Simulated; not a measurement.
# Pr2S4, PBE: a self-consistent calculation at fixed positions

Program: an electronic-structure code (development build), plane waves with its own PAW datasets. The cell is a known structure type with other elements put in, then strained and with its atoms displaced. It was generated, and needn't be a real material.

## Input

Lengths are in Å, energies in eV and positions fractional. Keys for the starting density, mixing and convergence are left out.

```yaml
crystal:
  lattice:
    - [3.983719, -0.080473, 0.006002]
    - [-0.080473, 4.242734, -0.040873]
    - [0.012119, -0.082534, 8.320687]
  atoms:
    - { symbol: Pr, position: [0.977777, 0.989731, 0.040341], spin: 2.0 }
    - { symbol: Pr, position: [0.510111, 0.47464, 0.497679], spin: 2.0 }
    - { symbol: S, position: [0.007809, 0.949902, 0.383087] }
    - { symbol: S, position: [0.496661, 0.480794, 0.108155] }
    - { symbol: S, position: [0.48547, 0.035484, 0.75421] }
    - { symbol: S, position: [0.011782, 0.521019, 0.756641] }
kpoints:
  mp_grid: { grid: [5, 4, 2], shift: [0.5, 0.0, 0.5] }
magnetization:
  spin_polarized: true
scf:
  occupations: { method: cold, width: 0.2932 }
hamiltonian:
  pseudopotentials: { kind: paw }
  xc: pbe
basis:
  ecutwfc: 420
```

## Result

- Free energy: -17486.9664 eV per cell, -2914.4944 eV per atom (its zero depends on the PAW datasets)
- Energy extrapolated to zero smearing: -17486.9102 eV per cell
- Valence electrons: 50
- k-points at the start of the run: 20
- Spin: collinear
- Total spin moment of the cell: about 3.9 μB

Electrons near each atom are the smooth valence density's integral over a sphere (radii in Å: Pr 1.40, S 1.32). The spheres may overlap, only waves up to 11 Å⁻¹ are summed, and the values aren't ionic charges. The spin moments are the program's own, from other spheres that don't overlap.

| Atom | Electrons | Spin moment, μB |
|---|---|---|
| Pr 1 | 10.32 | 1.96 |
| Pr 2 | 10.32 | 1.98 |
| S 3 | 5.31 | -0.07 |
| S 4 | 5.31 | -0.07 |
| S 5 | 5.13 | -0.01 |
| S 6 | 5.13 | -0.01 |

Long-wave Fourier components of the smooth valence density, as its integral over the cell times exp(-iG·r), in electrons:

| h k l | d, Å | Re | Im |
|---|---|---|---|
| 0 0 1 | 8.319 | 0.20 | 0.71 |
| 0 1 0 | 4.240 | -0.16 | -0.33 |
| 0 0 2 | 4.160 | 8.42 | -3.08 |
| 1 0 0 | 3.982 | -0.06 | 0.69 |
| 0 1 -1 | 3.808 | 7.93 | 2.28 |
| 0 1 1 | 3.748 | 9.62 | -1.42 |
| 1 0 1 | 3.595 | 9.02 | -1.23 |
| 1 0 -1 | 3.588 | 7.74 | 2.35 |
| 0 1 -2 | 2.998 | 0.07 | -2.55 |
| 1 -1 0 | 2.961 | 11.0 | -2.96 |
| 0 1 2 | 2.941 | -1.82 | 1.77 |
| 1 0 2 | 2.880 | -0.52 | 3.58 |
| 1 0 -2 | 2.873 | -1.41 | -0.89 |
| 1 1 0 | 2.847 | 10.3 | 3.36 |

This state isn't known to be the ground state. An open f shell has many self-consistent states, and a run often ends in a higher one.
